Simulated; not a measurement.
# W2Fe2O8, r2SCAN: a self-consistent calculation at fixed positions

Program: an electronic-structure code (development build), plane waves with its own PAW datasets. The cell is strained, with displaced atoms. It was generated, and needn't be a real material.

## Input

Lengths are in Å, energies in eV and positions fractional. Keys for the starting density, mixing and convergence are left out.

```yaml
crystal:
  lattice:
    - [4.834096, 0.09392, -0.231942]
    - [0.113099, 5.525081, 0.046051]
    - [-0.257695, 0.039721, 5.003293]
  atoms:
    - { symbol: W, position: [0.003111, 0.180948, 0.246602] }
    - { symbol: W, position: [0.006102, 0.804393, 0.760075] }
    - { symbol: Fe, position: [0.500481, 0.316193, 0.73172] }
    - { symbol: Fe, position: [0.477864, 0.681199, 0.260857] }
    - { symbol: O, position: [0.222133, 0.111462, 0.589549] }
    - { symbol: O, position: [0.778039, 0.103821, 0.916005] }
    - { symbol: O, position: [0.781044, 0.904089, 0.428058] }
    - { symbol: O, position: [0.215649, 0.893156, 0.084573] }
    - { symbol: O, position: [0.260142, 0.392955, 0.078793] }
    - { symbol: O, position: [0.7367, 0.397148, 0.400738] }
    - { symbol: O, position: [0.733512, 0.61742, 0.895022] }
    - { symbol: O, position: [0.274012, 0.617392, 0.589915] }
kpoints:
  mp_grid: { grid: [4, 3, 4], shift: [0.5, 0.5, 0.0] }
magnetization:
  spin_polarized: false
scf:
  occupations: { method: fermi_dirac }
  lower_state_search: "off"
hamiltonian:
  pseudopotentials: { kind: paw }
  xc: r2scan
basis:
  ecutwfc: 500
```

## Result

- Free energy: -34313.8939 eV per cell, -2859.4912 eV per atom (its zero depends on the PAW datasets)
- Energy extrapolated to zero smearing: -34313.8477 eV per cell
- Valence electrons: 108
- k-points at the start of the run: 24
- Spin: not polarised

Electrons near each atom are the smooth valence density's integral over a sphere (radii in Å: W 1.40, Fe 1.40, O 0.95). The spheres may overlap, only waves up to 11 Å⁻¹ are summed, and the values aren't ionic charges.

| Atom | Electrons |
|---|---|
| W 1 | 12.79 |
| W 2 | 13.00 |
| Fe 3 | 15.94 |
| Fe 4 | 15.92 |
| O 5 | 5.78 |
| O 6 | 5.79 |
| O 7 | 5.75 |
| O 8 | 5.87 |
| O 9 | 5.66 |
| O 10 | 5.69 |
| O 11 | 5.69 |
| O 12 | 5.74 |

Long-wave Fourier components of the smooth valence density, as the integral over the cell of the density times exp(-iG·r), in electrons:

| h k l | d, Å | Re | Im |
|---|---|---|---|
| 0 1 0 | 5.521 | -2.75 | 0.58 |
| 0 0 1 | 4.984 | -1.70 | 0.90 |
| 1 0 0 | 4.813 | -4.79 | -2.36 |
| 0 1 1 | 3.736 | 6.77 | 0.32 |
| 1 1 0 | 3.704 | 22.9 | 1.02 |
| 0 1 -1 | 3.665 | -4.73 | 0.92 |
| 1 0 -1 | 3.649 | 5.00 | 0.03 |
| 1 -1 0 | 3.556 | 19.0 | 0.59 |
| 1 0 1 | 3.302 | 1.58 | -0.86 |
| 1 1 -1 | 3.068 | 30.8 | 2.88 |
| 1 -1 -1 | 3.020 | -32.9 | -1.13 |
| 1 1 1 | 2.886 | -31.5 | -2.36 |
| 1 -1 1 | 2.784 | 29.9 | 1.54 |
| 0 2 0 | 2.761 | -16.4 | -1.49 |

This state isn't known to be the ground state. Spin polarisation was switched off, and a magnetic state may lie much lower.
